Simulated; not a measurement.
# Eu2Ge2K2Se8, PBE +U: a self-consistent calculation at fixed positions

Program: an electronic-structure code (development build), plane waves with its own PAW datasets. The cell is a known structure type with other elements put in, at an estimated volume. It was generated, and needn't be a real material.

## Input

Lengths are in Å, energies in eV and positions fractional. Keys for the starting density, mixing and convergence are left out.

```yaml
crystal:
  lattice:
    - [6.665111, 0.0, 0.0]
    - [0.0, 6.807423, 0.0]
    - [-2.692562, 0.0, 8.386338]
  atoms:
    - { symbol: Eu, position: [0.2698, 0.96425, 0.94753], spin: 7.0 }
    - { symbol: Eu, position: [0.7302, 0.46425, 0.05247], spin: 7.0 }
    - { symbol: Ge, position: [0.72077, 0.99863, 0.82084] }
    - { symbol: Ge, position: [0.27923, 0.49863, 0.17916] }
    - { symbol: K, position: [0.2329, 0.9821, 0.4361] }
    - { symbol: K, position: [0.7671, 0.4821, 0.5639] }
    - { symbol: Se, position: [0.4741, 0.2375, 0.7753] }
    - { symbol: Se, position: [0.5259, 0.7375, 0.2247] }
    - { symbol: Se, position: [0.4843, 0.228, 0.2084] }
    - { symbol: Se, position: [0.5157, 0.728, 0.7916] }
    - { symbol: Se, position: [0.9208, 0.0008, 0.6589] }
    - { symbol: Se, position: [0.0792, 0.5008, 0.3411] }
    - { symbol: Se, position: [0.0729, 0.5567, 0.927] }
    - { symbol: Se, position: [0.9271, 0.0567, 0.073] }
kpoints:
  mp_grid: { grid: [3, 3, 2], shift: [0.5, 0.0, 0.5] }
magnetization:
  spin_polarized: true
scf:
  occupations: { method: fermi_dirac }
hamiltonian:
  pseudopotentials: { kind: paw }
  xc: pbe
  hubbard:
    sites: [{ species: Eu, l: f, u_eff: 5.18 }]
    projectors: all-electron-ortho-atomic
basis:
  ecutwfc: 420
```

## Result

- Free energy: -72962.6547 eV per cell, -5211.6182 eV per atom (its zero depends on the PAW datasets)
- Energy extrapolated to zero smearing: -72962.5465 eV per cell
- Valence electrons: 208
- k-points at the start of the run: 6
- Spin: collinear

Electrons near each atom are the smooth valence density's integral over a sphere (radii in Å: Eu 1.40, Ge 1.40, K 1.40, Se 1.40). The spheres may overlap, only waves up to 11 Å⁻¹ are summed, and the values aren't ionic charges. The spin moments are the program's own, from other spheres that don't overlap.

| Atom | Electrons | Spin moment, μB |
|---|---|---|
| Eu 1 | 14.80 | 6.51 |
| Eu 2 | 14.80 | 6.51 |
| Ge 3 | 13.58 | 0.00 |
| Ge 4 | 13.58 | 0.00 |
| K 5 | 7.82 | 0.00 |
| K 6 | 7.82 | 0.00 |
| Se 7 | 15.16 | -0.05 |
| Se 8 | 15.16 | -0.05 |
| Se 9 | 15.17 | -0.06 |
| Se 10 | 15.17 | -0.06 |
| Se 11 | 15.17 | -0.04 |
| Se 12 | 15.17 | -0.04 |
| Se 13 | 15.17 | -0.05 |
| Se 14 | 15.17 | -0.05 |

Long-wave Fourier components of the smooth valence density, as its integral over the cell times exp(-iG·r), in electrons:

| h k l | d, Å | Re | Im |
|---|---|---|---|
| 0 0 1 | 8.386 | 49.0 | 0.00 |
| 1 0 0 | 6.346 | -12.5 | 0.00 |
| 1 0 -1 | 6.024 | 13.5 | 0.00 |
| 0 1 1 | 5.285 | -4.94 | 35.2 |
| 0 1 -1 | 5.285 | 4.94 | -35.2 |
| 1 1 0 | 4.642 | 4.26 | 7.86 |
| 1 -1 0 | 4.642 | -4.26 | 7.86 |
| 1 1 -1 | 4.511 | 9.95 | -4.69 |
| 1 -1 -1 | 4.511 | -9.95 | -4.69 |
| 1 0 1 | 4.448 | -29.3 | 0.00 |
| 0 0 2 | 4.193 | -27.9 | 0.00 |
| 1 0 -2 | 4.126 | 25.1 | 0.00 |
| 1 1 1 | 3.724 | 2.15 | 7.05 |
| 1 -1 1 | 3.724 | -2.15 | 7.05 |

This state isn't known to be the ground state.
